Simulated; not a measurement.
# Cl8SbI3, LDA with spin-orbit coupling: a self-consistent calculation at fixed positions

Program: an electronic-structure code (development build), plane waves with its own PAW datasets. The cell matches entry 7222890 of the Crystallography Open Database, at 1.014 times its volume per atom.

## Input

Lengths are in Å, energies in eV and positions fractional. Keys for the starting density, mixing and convergence are left out.

```yaml
crystal:
  lattice:
    - [7.059545, 0.0, 0.0]
    - [1.037101, 7.00631, 0.0]
    - [0.968274, 0.079748, 7.696683]
  atoms:
    - { symbol: Cl, position: [0.50023, 0.24321, 0.91687] }
    - { symbol: Cl, position: [0.49977, 0.75679, 0.08313] }
    - { symbol: Cl, position: [0.83411, 0.22296, 0.49312] }
    - { symbol: Cl, position: [0.16589, 0.77704, 0.50688] }
    - { symbol: Cl, position: [0.71984, 0.70372, 0.43366] }
    - { symbol: Cl, position: [0.28016, 0.29628, 0.56634] }
    - { symbol: Sb, position: [0.0, 0.5, 0.5] }
    - { symbol: I, position: [0.0, 0.0, 0.0] }
    - { symbol: I, position: [0.65577, 0.2333, 0.16952] }
    - { symbol: I, position: [0.34423, 0.7667, 0.83048] }
    - { symbol: Cl, position: [0.10925, 0.46646, 0.20112] }
    - { symbol: Cl, position: [0.89075, 0.53354, 0.79888] }
kpoints:
  mp_grid: { grid: [3, 3, 3], shift: [0.0, 0.0, 0.5] }
magnetization:
  noncollinear: true
  spin_orbit: true
scf:
  occupations: { method: fermi_dirac, width: 0.0104 }
hamiltonian:
  pseudopotentials: { kind: paw_fr }
  xc: lda
basis:
  ecutwfc: 420
```

## Result

- Free energy: -36771.5153 eV per cell, -3064.2929 eV per atom (its zero depends on the PAW datasets)
- Energy extrapolated to zero smearing: -36771.5153 eV per cell
- Valence electrons: 122
- k-points at the start of the run: 14
- Spin: spinor wavefunctions, with every site's spin moment under 0.01 μB

Electrons near each atom are the smooth valence density's integral over a sphere (radii in Å: Cl 1.28, Sb 1.40, I 1.40). The spheres may overlap, only waves up to 11 Å⁻¹ are summed, and the values aren't ionic charges.

| Atom | Electrons |
|---|---|
| Cl 1 | 6.12 |
| Cl 2 | 6.12 |
| Cl 3 | 6.14 |
| Cl 4 | 6.14 |
| Cl 5 | 6.17 |
| Cl 6 | 6.17 |
| Sb 7 | 13.28 |
| I 8 | 14.97 |
| I 9 | 14.95 |
| I 10 | 14.95 |
| Cl 11 | 6.17 |
| Cl 12 | 6.17 |

Long-wave Fourier components of the smooth valence density, as the integral over the cell of the density times exp(-iG·r), in electrons:

| h k l | d, Å | Re | Im |
|---|---|---|---|
| 0 0 1 | 7.697 | 7.58 | 0.00 |
| 0 1 0 | 7.006 | -7.81 | 0.00 |
| 1 0 0 | 6.931 | 12.6 | 0.00 |
| 1 0 1 | 5.495 | 1.89 | 0.00 |
| 1 1 0 | 5.326 | 13.4 | 0.00 |
| 0 1 1 | 5.208 | 8.63 | 0.00 |
| 0 1 -1 | 5.154 | 42.1 | 0.00 |
| 1 0 -1 | 4.864 | -33.1 | 0.00 |
| 1 -1 0 | 4.607 | -25.6 | 0.00 |
| 1 1 1 | 4.604 | 41.8 | 0.00 |
| 1 1 -1 | 4.185 | 17.0 | 0.00 |
| 1 -1 1 | 4.089 | 10.4 | 0.00 |
| 0 0 2 | 3.848 | 21.8 | 0.00 |
| 1 -1 -1 | 3.829 | 7.36 | 0.00 |

This state isn't known to be the ground state.
